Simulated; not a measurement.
# Tb2O4, LDA: a self-consistent calculation at fixed positions

Program: an electronic-structure code (development build), plane waves with its own PAW datasets. The cell is a known structure type with other elements put in, at an estimated volume. It was generated, and needn't be a real material.

## Input

Lengths are in Å, energies in eV and positions fractional. Keys for the starting density, mixing and convergence are left out.

```yaml
crystal:
  lattice:
    - [2.62963601, 2.62963601, 0.0]
    - [-2.62963601, 2.62963601, 0.0]
    - [0.0, 0.0, 5.25927203]
  atoms:
    - { symbol: Tb, position: [0.0, 0.0, 0.0], spin: 7.0 }
    - { symbol: Tb, position: [0.5, 0.5, 0.5], spin: -7.0 }
    - { symbol: O, position: [0.5, 0.0, 0.25] }
    - { symbol: O, position: [0.0, 0.5, 0.75] }
    - { symbol: O, position: [0.5, 0.0, 0.75] }
    - { symbol: O, position: [0.0, 0.5, 0.25] }
kpoints:
  mp_grid: { grid: [5, 5, 4], shift: [0.5, 0.5, 0.5] }
magnetization:
  spin_polarized: true
scf:
  occupations: { method: gaussian, width: 0.0114 }
hamiltonian:
  pseudopotentials: { kind: paw }
  xc: lda
basis:
  ecutwfc: 420
```

## Result

- Free energy: -21697.7139 eV per cell, -3616.2857 eV per atom (its zero depends on the PAW datasets)
- Energy extrapolated to zero smearing: -21697.7139 eV per cell
- Valence electrons: 62
- k-points at the start of the run: 12
- Spin: collinear
- Total spin moment of the cell: about 0.0 μB

Electrons near each atom are the smooth valence density's integral over a sphere (radii in Å: Tb 1.40, O 0.95). The spheres may overlap, only waves up to 11 Å⁻¹ are summed, and the values aren't ionic charges. The spin moments are the program's own, from other spheres that don't overlap.

| Atom | Electrons | Spin moment, μB |
|---|---|---|
| Tb 1 | 16.96 | 6.21 |
| Tb 2 | 16.96 | -6.21 |
| O 3 | 5.66 | 0.00 |
| O 4 | 5.66 | 0.00 |
| O 5 | 5.66 | 0.00 |
| O 6 | 5.66 | 0.00 |

Long-wave Fourier components of the smooth valence density, as its integral over the cell times exp(-iG·r), in electrons:

| h k l | d, Å | Re | Im |
|---|---|---|---|
| 0 1 1 | 3.036 | 23.1 | 0.00 |
| 0 1 -1 | 3.036 | 23.1 | 0.00 |
| 1 0 1 | 3.036 | 23.1 | 0.00 |
| 1 0 -1 | 3.036 | 23.1 | 0.00 |
| 0 0 2 | 2.630 | 4.05 | 0.00 |
| 1 1 0 | 2.630 | 4.06 | 0.00 |
| 1 -1 0 | 2.630 | 4.06 | 0.00 |
| 1 1 2 | 1.859 | 24.3 | 0.00 |
| 1 1 -2 | 1.859 | 24.3 | 0.00 |
| 1 -1 2 | 1.859 | 24.3 | 0.00 |
| 1 -1 -2 | 1.859 | 24.3 | 0.00 |
| 0 2 0 | 1.859 | 24.3 | 0.00 |
| 2 0 0 | 1.859 | 24.3 | 0.00 |
| 0 1 3 | 1.586 | 10.1 | 0.00 |

This state isn't known to be the ground state. An open f shell has many self-consistent states, and a run often ends in a higher one.
